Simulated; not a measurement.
# Ag2Y2Rb2S6, a composed functional: a self-consistent calculation at fixed positions

Program: an electronic-structure code (development build), plane waves with its own PAW datasets. The cell is a known structure type with other elements put in, at an estimated volume. It was generated, and needn't be a real material.

## Input

Lengths are in Å, energies in eV and positions fractional. Keys for the starting density, mixing and convergence are left out.

```yaml
crystal:
  lattice:
    - [4.052724, 0.0, 0.0]
    - [2.026362, -7.184775, 0.0]
    - [0.0, 0.0, -10.389802]
  atoms:
    - { symbol: Ag, position: [0.45505, 0.0899, 0.25] }
    - { symbol: Ag, position: [0.54495, 0.9101, 0.75] }
    - { symbol: "Y", position: [0.0, 0.0, 0.5] }
    - { symbol: "Y", position: [0.0, 0.0, 0.0] }
    - { symbol: Rb, position: [0.74088, 0.51824, 0.25] }
    - { symbol: Rb, position: [0.25912, 0.48176, 0.75] }
    - { symbol: S, position: [0.0605, 0.879, 0.25] }
    - { symbol: S, position: [0.9395, 0.121, 0.75] }
    - { symbol: S, position: [0.3762, 0.2476, 0.4609] }
    - { symbol: S, position: [0.6238, 0.7524, 0.9609] }
    - { symbol: S, position: [0.6238, 0.7524, 0.5391] }
    - { symbol: S, position: [0.3762, 0.2476, 0.0391] }
kpoints:
  mp_grid: { grid: [5, 3, 2], shift: [0.5, 0.5, 0.5] }
magnetization:
  spin_polarized: false
scf:
  occupations: { method: fermi_dirac, width: 0.012 }
  lower_state_search: "off"
hamiltonian:
  pseudopotentials: { kind: paw }
  xc: { exchange: { b88: 0.68, rpbe: 0.32 }, correlation: pbe }
basis:
  ecutwfc: 420
```

## Result

- Free energy: -34934.5661 eV per cell, -2911.2138 eV per atom (its zero depends on the PAW datasets)
- Energy extrapolated to zero smearing: -34934.5606 eV per cell
- Valence electrons: 114
- k-points at the start of the run: 8
- Spin: not polarised

Electrons near each atom are the smooth valence density's integral over a sphere (radii in Å: Ag 1.40, Y 1.40, Rb 1.40, S 1.32). The spheres may overlap, only waves up to 11 Å⁻¹ are summed, and the values aren't ionic charges.

| Atom | Electrons |
|---|---|
| Ag 1 | 18.17 |
| Ag 2 | 18.17 |
| Y 3 | 8.89 |
| Y 4 | 8.89 |
| Rb 5 | 7.47 |
| Rb 6 | 7.47 |
| S 7 | 5.37 |
| S 8 | 5.37 |
| S 9 | 5.34 |
| S 10 | 5.34 |
| S 11 | 5.34 |
| S 12 | 5.34 |

Long-wave Fourier components of the smooth valence density, as its integral over the cell times exp(-iG·r), in electrons:

| h k l | d, Å | Re | Im |
|---|---|---|---|
| 0 1 0 | 7.185 | 41.0 | 0.00 |
| 0 1 1 | 5.909 | -14.5 | 0.00 |
| 0 1 -1 | 5.909 | 14.5 | 0.00 |
| 0 0 2 | 5.195 | -22.3 | 0.00 |
| 0 1 2 | 4.210 | -5.48 | 0.00 |
| 0 1 -2 | 4.210 | -5.48 | 0.00 |
| 1 0 0 | 3.901 | -19.2 | 0.00 |
| 1 1 0 | 3.901 | -19.2 | 0.00 |
| 1 0 1 | 3.652 | -2.60 | 0.00 |
| 1 0 -1 | 3.652 | 2.60 | 0.00 |
| 1 1 1 | 3.652 | 2.60 | 0.00 |
| 1 1 -1 | 3.652 | -2.60 | 0.00 |
| 0 2 0 | 3.592 | 21.0 | 0.00 |
| 0 2 1 | 3.395 | -20.5 | 0.00 |

This state isn't known to be the ground state.
